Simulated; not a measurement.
# CaO2Rh, PBE: a self-consistent calculation at fixed positions

Program: an electronic-structure code (development build), plane waves with its own PAW datasets. The cell is a known structure type with other elements put in, at an estimated volume. It was generated, and needn't be a real material.

## Input

Lengths are in Å, energies in eV and positions fractional. Keys for the starting density, mixing and convergence are left out.

```yaml
crystal:
  lattice:
    - [3.19985107, 0.0, 0.0]
    - [-1.59992553, 2.77115539, 0.0]
    - [0.0, -1.84743291, 5.34754604]
  atoms:
    - { symbol: Ca, position: [0.0, 0.0, 0.0] }
    - { symbol: O, position: [0.234, 0.468, 0.702] }
    - { symbol: O, position: [0.766, 0.532, 0.298] }
    - { symbol: Rh, position: [0.5, 0.0, 0.5], spin: 1, spin_axis: [1.0, 0.0, 0.0] }
kpoints:
  mp_grid: { grid: [7, 7, 4], shift: [0.0, 0.5, 0.0] }
magnetization:
  noncollinear: true
  spin_orbit: false
  spin_spiral: { q: [0.0, 0.0, 0.5] }
scf:
  occupations: { method: fermi_dirac }
hamiltonian:
  pseudopotentials: { kind: paw }
  xc: pbe
basis:
  ecutwfc: 420
```

## Result

- Free energy: -9354.8115 eV per cell, -2338.7029 eV per atom (its zero depends on the PAW datasets)
- Energy extrapolated to zero smearing: -9354.7676 eV per cell
- Valence electrons: 39
- k-points at the start of the run: 196 (the crystal's symmetry wasn't imposed)
- Spin: spinor wavefunctions

Electrons near each atom are the smooth valence density's integral over a sphere (radii in Å: Ca 1.40, O 0.95, Rh 1.40). The spheres may overlap, only waves up to 11 Å⁻¹ are summed, and the values aren't ionic charges. The spin moments are the program's own, under a smooth weight round each atom that overlaps its neighbours', so an atom can show some of a neighbour's spin and they needn't add up to the total. Each is in the spiral's frame at its atom.

| Atom | Electrons | Spin moment (x, y, z), μB |
|---|---|---|
| Ca 1 | 8.66 | 0.00, 0.00, 0.00 |
| O 2 | 5.66 | 0.10, -0.08, 0.00 |
| O 3 | 5.66 | 0.10, 0.08, 0.00 |
| Rh 4 | 16.40 | 0.57, 0.00, 0.00 |

Long-wave Fourier components of the smooth valence density, as its integral over the cell times exp(-iG·r), in electrons:

| h k l | d, Å | Re | Im |
|---|---|---|---|
| 0 0 1 | 5.348 | -9.78 | 0.00 |
| 0 1 -1 | 2.731 | -3.84 | 0.00 |
| 1 0 0 | 2.731 | -3.84 | 0.00 |
| 1 -1 0 | 2.731 | -3.84 | 0.00 |
| 0 0 2 | 2.674 | 7.84 | 0.00 |
| 0 1 0 | 2.619 | 6.53 | 0.00 |
| 1 0 -1 | 2.619 | 6.53 | 0.00 |
| 1 -1 1 | 2.619 | 6.53 | 0.00 |
| 0 1 -2 | 2.280 | 18.9 | 0.00 |
| 1 0 1 | 2.280 | 18.9 | 0.00 |
| 1 -1 -1 | 2.280 | 18.9 | 0.00 |
| 0 1 1 | 2.097 | -0.38 | 0.00 |
| 1 0 -2 | 2.097 | -0.38 | 0.00 |
| 1 -1 2 | 2.097 | -0.38 | 0.00 |

This state isn't known to be the ground state.
